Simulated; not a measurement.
# NNd, PBE: a self-consistent calculation at fixed positions

Program: an electronic-structure code (development build), plane waves with its own PAW datasets. The cell matches entry 1538268 of the Crystallography Open Database, at 1.071 times its volume per atom.

## Input

Lengths are in Å, energies in eV and positions fractional. Keys for the starting density, mixing and convergence are left out.

```yaml
crystal:
  lattice:
    - [0.0, 2.609292, 2.609292]
    - [2.609292, 0.0, 2.609292]
    - [2.609292, 2.609292, 0.0]
  atoms:
    - { symbol: "N", position: [0.0, 0.0, 0.0] }
    - { symbol: Nd, position: [0.5, 0.5, 0.5] }
kpoints:
  mp_grid: { grid: [6, 6, 6], shift: [0.0, 0.0, 0.0] }
magnetization:
  spin_polarized: false
scf:
  occupations: { method: fermi_dirac }
  lower_state_search: "off"
hamiltonian:
  pseudopotentials: { kind: paw }
  xc: pbe
basis:
  ecutwfc: 420
```

## Result

- Free energy: -7716.1897 eV per cell, -3858.0948 eV per atom (its zero depends on the PAW datasets)
- Energy extrapolated to zero smearing: -7715.9222 eV per cell
- Valence electrons: 19
- k-points at the start of the run: 16
- Spin: not polarised

Electrons near each atom are the smooth valence density's integral over a sphere (radii in Å: N 1.02, Nd 1.40). The spheres may overlap, only waves up to 11 Å⁻¹ are summed, and the values aren't ionic charges.

| Atom | Electrons |
|---|---|
| N 1 | 4.67 |
| Nd 2 | 11.51 |

Long-wave Fourier components of the smooth valence density, as its integral over the cell times exp(-iG·r), in electrons:

| h k l | d, Å | Re | Im |
|---|---|---|---|
| 0 0 1 | 3.013 | -3.08 | 0.00 |
| 0 1 0 | 3.013 | -3.08 | 0.00 |
| 1 0 0 | 3.013 | -3.08 | 0.00 |
| 1 1 1 | 3.013 | -3.08 | 0.00 |
| 0 1 1 | 2.609 | 8.39 | 0.00 |
| 1 0 1 | 2.609 | 8.39 | 0.00 |
| 1 1 0 | 2.609 | 8.39 | 0.00 |
| 0 1 -1 | 1.845 | 4.15 | 0.00 |
| 1 0 -1 | 1.845 | 4.15 | 0.00 |
| 1 1 2 | 1.845 | 4.15 | 0.00 |
| 1 2 1 | 1.845 | 4.15 | 0.00 |
| 1 -1 0 | 1.845 | 4.15 | 0.00 |
| 2 1 1 | 1.845 | 4.15 | 0.00 |
| 0 1 2 | 1.573 | -0.22 | 0.00 |

This state isn't known to be the ground state.
